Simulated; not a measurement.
# Sm7H16, r2SCAN: a self-consistent calculation at fixed positions

Program: an electronic-structure code (development build), plane waves with its own PAW datasets. The cell is a crystal's, with a point defect. It was generated, and needn't be a real material.

## Input

Lengths are in Å, energies in eV and positions fractional. Keys for the starting density, mixing and convergence are left out.

```yaml
crystal:
  lattice:
    - [-0.063043, 5.481739, 5.535083]
    - [5.52034, 0.037881, 5.434159]
    - [5.621121, -0.063187, -5.53494]
  atoms:
    - { symbol: Sm, position: [0.005692, 0.033277, 0.998368] }
    - { symbol: Sm, position: [0.027424, 0.479387, 0.04271] }
    - { symbol: Sm, position: [0.503875, 0.99569, 0.9991] }
    - { symbol: Sm, position: [0.007659, 0.007354, 0.522168] }
    - { symbol: Sm, position: [0.528929, 0.496673, 0.021448] }
    - { symbol: Sm, position: [0.016622, 0.481711, 0.483689] }
    - { symbol: Sm, position: [0.520016, 0.492164, 0.524069] }
    - { symbol: H, position: [0.271235, 0.123574, 0.126864] }
    - { symbol: H, position: [0.239545, 0.638509, 0.126175] }
    - { symbol: H, position: [0.750188, 0.118139, 0.125447] }
    - { symbol: H, position: [0.226515, 0.136858, 0.616503] }
    - { symbol: H, position: [0.770423, 0.626639, 0.130211] }
    - { symbol: H, position: [0.253796, 0.621517, 0.62651] }
    - { symbol: H, position: [0.743404, 0.134249, 0.627669] }
    - { symbol: H, position: [0.760318, 0.632821, 0.618734] }
    - { symbol: H, position: [0.732068, 0.41801, 0.392191] }
    - { symbol: H, position: [0.763535, 0.849676, 0.352644] }
    - { symbol: H, position: [0.215885, 0.400453, 0.378584] }
    - { symbol: H, position: [0.745095, 0.380936, 0.864087] }
    - { symbol: H, position: [0.257953, 0.851819, 0.373627] }
    - { symbol: H, position: [0.773519, 0.869479, 0.8965] }
    - { symbol: H, position: [0.234154, 0.367492, 0.875211] }
    - { symbol: H, position: [0.268545, 0.871202, 0.87201] }
kpoints:
  mp_grid: { grid: [4, 3, 3], shift: [0.0, 0.0, 0.0] }
magnetization:
  spin_polarized: false
scf:
  occupations: { method: gaussian, width: 0.0791 }
  lower_state_search: standard
hamiltonian:
  pseudopotentials: { kind: paw }
  xc: r2scan
basis:
  ecutwfc: 500
```

## Result

- Free energy: -58037.8519 eV per cell, -2523.3849 eV per atom (its zero depends on the PAW datasets)
- Energy extrapolated to zero smearing: -58037.7365 eV per cell
- Valence electrons: 128
- k-points at the start of the run: 19
- Spin: not polarised

Electrons near each atom are the smooth valence density's integral over a sphere (radii in Å: Sm 1.40, H 0.66). The spheres may overlap, only waves up to 11 Å⁻¹ are summed, and the values aren't ionic charges.

| Atom | Electrons |
|---|---|
| Sm 1 | 13.65 |
| Sm 2 | 13.66 |
| Sm 3 | 13.66 |
| Sm 4 | 13.63 |
| Sm 5 | 13.66 |
| Sm 6 | 13.72 |
| Sm 7 | 13.67 |
| H 8 | 0.69 |
| H 9 | 0.66 |
| H 10 | 0.67 |
| H 11 | 0.70 |
| H 12 | 0.72 |
| H 13 | 0.67 |
| H 14 | 0.67 |
| H 15 | 0.62 |
| H 16 | 0.69 |
| H 17 | 0.67 |
| H 18 | 0.74 |
| H 19 | 0.72 |
| H 20 | 0.65 |
| H 21 | 0.64 |
| H 22 | 0.66 |
| H 23 | 0.71 |

Long-wave Fourier components of the smooth valence density, as its integral over the cell times exp(-iG·r), in electrons:

| h k l | d, Å | Re | Im |
|---|---|---|---|
| 1 0 -1 | 6.432 | -13.2 | 3.69 |
| 1 1 0 | 6.336 | 12.1 | -7.36 |
| 0 0 1 | 6.333 | 13.0 | -2.76 |
| 0 1 0 | 6.276 | -13.9 | -6.62 |
| 0 1 1 | 5.570 | 14.0 | 4.86 |
| 1 1 -1 | 5.483 | -13.3 | -9.01 |
| 1 0 0 | 5.431 | 13.2 | -0.25 |
| 1 0 -2 | 3.943 | 9.14 | -0.10 |
| 1 -1 -1 | 3.897 | -11.1 | -2.62 |
| 2 1 -1 | 3.894 | 10.1 | -3.75 |
| 1 1 1 | 3.880 | -10.2 | 4.52 |
| 1 2 0 | 3.873 | 9.25 | -2.06 |
| 0 1 -1 | 3.823 | 10.8 | -6.64 |
| 1 -1 -2 | 3.373 | 10.5 | 8.06 |

This state isn't known to be the ground state.
